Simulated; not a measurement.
# Bi2Cd2Br2Se4, revPBE: a self-consistent calculation at fixed positions

Program: an electronic-structure code (development build), plane waves with its own PAW datasets. The cell is a known structure type with other elements put in, then strained and with its atoms displaced. It was generated, and needn't be a real material.

## Input

Lengths are in Å, energies in eV and positions fractional. Keys for the starting density, mixing and convergence are left out.

```yaml
crystal:
  lattice:
    - [0.023878, 4.080546, -0.053951]
    - [6.725733, -2.001656, 0.079925]
    - [0.107647, 0.129924, -9.895439]
  atoms:
    - { symbol: Bi, position: [0.295348, 0.565708, 0.308265] }
    - { symbol: Bi, position: [0.727293, 0.428637, 0.690683] }
    - { symbol: Cd, position: [0.000464, 0.000515, 0.493309] }
    - { symbol: Cd, position: [0.023044, 0.001381, 0.996675] }
    - { symbol: Br, position: [0.635769, 0.277772, 0.080189] }
    - { symbol: Br, position: [0.356729, 0.72359, 0.930515] }
    - { symbol: Se, position: [0.931101, 0.840346, 0.25827] }
    - { symbol: Se, position: [0.062638, 0.163547, 0.738948] }
    - { symbol: Se, position: [0.364213, 0.712934, 0.548358] }
    - { symbol: Se, position: [0.625556, 0.285917, 0.457551] }
kpoints:
  mp_grid: { grid: [5, 3, 2], shift: [0.0, 0.5, 0.0] }
magnetization:
  spin_polarized: false
scf:
  occupations: { method: fermi_dirac }
  lower_state_search: "off"
hamiltonian:
  pseudopotentials: { kind: paw }
  xc: revpbe
basis:
  ecutwfc: 420
```

## Result

- Free energy: -68809.4874 eV per cell, -6880.9487 eV per atom (its zero depends on the PAW datasets)
- Energy extrapolated to zero smearing: -68809.4872 eV per cell
- Valence electrons: 148
- k-points at the start of the run: 16
- Spin: not polarised

Electrons near each atom are the smooth valence density's integral over a sphere (radii in Å: Bi 1.40, Cd 1.40, Br 1.40, Se 1.40). The spheres may overlap, only waves up to 11 Å⁻¹ are summed, and the values aren't ionic charges.

| Atom | Electrons |
|---|---|
| Bi 1 | 12.72 |
| Bi 2 | 12.80 |
| Cd 3 | 18.72 |
| Cd 4 | 18.55 |
| Br 5 | 6.06 |
| Br 6 | 6.07 |
| Se 7 | 15.06 |
| Se 8 | 15.08 |
| Se 9 | 15.08 |
| Se 10 | 15.13 |

Long-wave Fourier components of the smooth valence density, as its integral over the cell times exp(-iG·r), in electrons:

| h k l | d, Å | Re | Im |
|---|---|---|---|
| 0 0 1 | 9.893 | -29.8 | -0.29 |
| 0 1 0 | 6.737 | 19.9 | -0.82 |
| 0 1 1 | 5.576 | 32.0 | 0.07 |
| 0 1 -1 | 5.562 | -9.18 | 1.18 |
| 0 0 2 | 4.947 | 18.9 | 0.27 |
| 0 1 2 | 3.993 | 23.9 | 2.17 |
| 0 1 -2 | 3.982 | 27.3 | -1.98 |
| 1 0 0 | 3.917 | 27.2 | -2.20 |
| 1 -1 0 | 3.892 | 27.8 | -1.61 |
| 1 0 1 | 3.675 | 11.9 | -0.84 |
| 1 -1 1 | 3.652 | 3.50 | -4.42 |
| 1 0 -1 | 3.610 | 10.8 | -3.12 |
| 1 -1 -1 | 3.592 | 13.7 | 0.75 |
| 0 2 0 | 3.369 | 2.27 | 0.23 |

This state isn't known to be the ground state.
